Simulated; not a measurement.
# Tl2CdInSb4, r2SCAN: a self-consistent calculation at fixed positions

Program: an electronic-structure code (development build), plane waves with its own PAW datasets. The cell is a known structure type with other elements put in, at an estimated volume. It was generated, and needn't be a real material.

## Input

Lengths are in Å, energies in eV and positions fractional. Keys for the starting density, mixing and convergence are left out.

```yaml
crystal:
  lattice:
    - [-4.104711, 4.104711, 3.516215]
    - [4.104711, -4.104711, 3.516215]
    - [4.104711, 4.104711, -3.516215]
  atoms:
    - { symbol: Tl, position: [0.5, 0.0, 0.5] }
    - { symbol: Tl, position: [0.0, 0.5, 0.5] }
    - { symbol: Cd, position: [0.5, 0.5, 0.0] }
    - { symbol: In, position: [0.0, 0.0, 0.0] }
    - { symbol: Sb, position: [0.42166, 0.42166, 0.36418] }
    - { symbol: Sb, position: [0.57834, 0.94252, 0.0] }
    - { symbol: Sb, position: [0.05748, 0.05748, 0.63582] }
    - { symbol: Sb, position: [0.94252, 0.57834, 0.0] }
kpoints:
  mp_grid: { grid: [4, 4, 3], shift: [0.0, 0.0, 0.0] }
magnetization:
  spin_polarized: false
scf:
  occupations: { method: fermi_dirac }
  lower_state_search: "off"
hamiltonian:
  pseudopotentials: { kind: paw }
  xc: r2scan
basis:
  ecutwfc: 500
```

## Result

- Free energy: -62791.6183 eV per cell, -7848.9523 eV per atom (its zero depends on the PAW datasets)
- Energy extrapolated to zero smearing: -62791.5011 eV per cell
- Valence electrons: 119
- k-points at the start of the run: 17
- Spin: not polarised

Electrons near each atom are the smooth valence density's integral over a sphere (radii in Å: Tl 1.40, Cd 1.40, In 1.40, Sb 1.40). The spheres may overlap, only waves up to 11 Å⁻¹ are summed, and the values aren't ionic charges.

| Atom | Electrons |
|---|---|
| Tl 1 | 11.19 |
| Tl 2 | 11.19 |
| Cd 3 | 18.82 |
| In 4 | 11.67 |
| Sb 5 | 13.05 |
| Sb 6 | 13.06 |
| Sb 7 | 13.06 |
| Sb 8 | 13.06 |

Long-wave Fourier components of the smooth valence density, as its integral over the cell times exp(-iG·r), in electrons:

| h k l | d, Å | Re | Im |
|---|---|---|---|
| 1 -1 0 | 5.805 | 16.0 | 0.00 |
| 0 0 1 | 5.805 | 16.0 | 0.00 |
| 0 1 0 | 5.341 | -5.36 | 0.00 |
| 0 1 -1 | 5.341 | -5.36 | 0.00 |
| 1 0 0 | 5.341 | -5.36 | 0.00 |
| 1 0 -1 | 5.341 | -5.36 | 0.00 |
| 1 -1 1 | 4.105 | 14.4 | 0.00 |
| 1 -1 -1 | 4.105 | 14.4 | 0.00 |
| 1 1 -1 | 3.516 | -0.16 | 0.00 |
| 1 -2 0 | 3.255 | -6.74 | 25.9 |
| 0 1 1 | 3.255 | -6.74 | 25.9 |
| 0 1 -2 | 3.255 | -6.74 | 25.8 |
| 1 0 1 | 3.255 | -6.74 | 25.9 |
| 1 0 -2 | 3.255 | -6.74 | 25.8 |

This state isn't known to be the ground state.
